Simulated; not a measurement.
# Rh4Ge4Sm, r2SCAN: a self-consistent calculation at fixed positions

Program: an electronic-structure code (development build), plane waves with its own PAW datasets. The cell is a crystal's, with a point defect. It was generated, and needn't be a real material.

## Input

Lengths are in Å, energies in eV and positions fractional. Keys for the starting density, mixing and convergence are left out.

```yaml
crystal:
  lattice:
    - [-2.006811, 2.041108, 5.151343]
    - [4.111646, 0.007311, 0.036093]
    - [0.014622, 8.108687, 0.027998]
  atoms:
    - { symbol: Rh, position: [0.487009, 0.247501, 0.634966] }
    - { symbol: Rh, position: [0.513521, 0.254252, 0.123327] }
    - { symbol: Rh, position: [0.509487, 0.771455, 0.878936] }
    - { symbol: Rh, position: [0.509991, 0.754917, 0.359892] }
    - { symbol: Ge, position: [0.760228, 0.39075, 0.30618] }
    - { symbol: Ge, position: [0.758074, 0.368857, 0.822245] }
    - { symbol: Ge, position: [0.264679, 0.638399, 0.188352] }
    - { symbol: Ge, position: [0.234913, 0.608918, 0.69037] }
    - { symbol: Sm, position: [0.978038, 0.96137, 0.495421] }
kpoints:
  mp_grid: { grid: [4, 5, 3], shift: [0.0, 0.0, 0.5] }
magnetization:
  spin_polarized: false
scf:
  occupations: { method: fermi_dirac }
  lower_state_search: standard
hamiltonian:
  pseudopotentials: { kind: paw }
  xc: r2scan
basis:
  ecutwfc: 500
```

## Result

- Free energy: -51131.0246 eV per cell, -5681.2250 eV per atom (its zero depends on the PAW datasets)
- Energy extrapolated to zero smearing: -51130.9144 eV per cell
- Valence electrons: 140
- k-points at the start of the run: 31
- Spin: not polarised

Electrons near each atom are the smooth valence density's integral over a sphere (radii in Å: Rh 1.40, Ge 1.40, Sm 1.40). The spheres may overlap, only waves up to 11 Å⁻¹ are summed, and the values aren't ionic charges.

| Atom | Electrons |
|---|---|
| Rh 1 | 16.42 |
| Rh 2 | 16.54 |
| Rh 3 | 16.45 |
| Rh 4 | 16.54 |
| Ge 5 | 13.41 |
| Ge 6 | 13.48 |
| Ge 7 | 13.55 |
| Ge 8 | 13.29 |
| Sm 9 | 13.71 |

Long-wave Fourier components of the smooth valence density, as its integral over the cell times exp(-iG·r), in electrons:

| h k l | d, Å | Re | Im |
|---|---|---|---|
| 0 0 1 | 7.530 | -10.5 | -1.35 |
| 1 0 1 | 5.265 | -12.8 | 2.97 |
| 1 0 0 | 5.162 | -43.7 | 3.61 |
| 0 1 0 | 3.843 | -19.0 | 2.77 |
| 1 -1 0 | 3.797 | -20.9 | -0.57 |
| 1 0 2 | 3.783 | -19.4 | 3.78 |
| 0 0 2 | 3.765 | -23.1 | 1.09 |
| 1 0 -1 | 3.670 | -14.6 | -0.88 |
| 0 1 1 | 3.627 | -5.30 | -1.74 |
| 1 -1 1 | 3.598 | -12.6 | 0.58 |
| 0 1 -1 | 3.249 | -11.8 | -3.20 |
| 1 -1 -1 | 3.215 | -12.3 | 1.79 |
| 0 1 2 | 2.892 | 4.56 | 2.66 |
| 1 -1 2 | 2.882 | 4.57 | -2.81 |

This state isn't known to be the ground state.
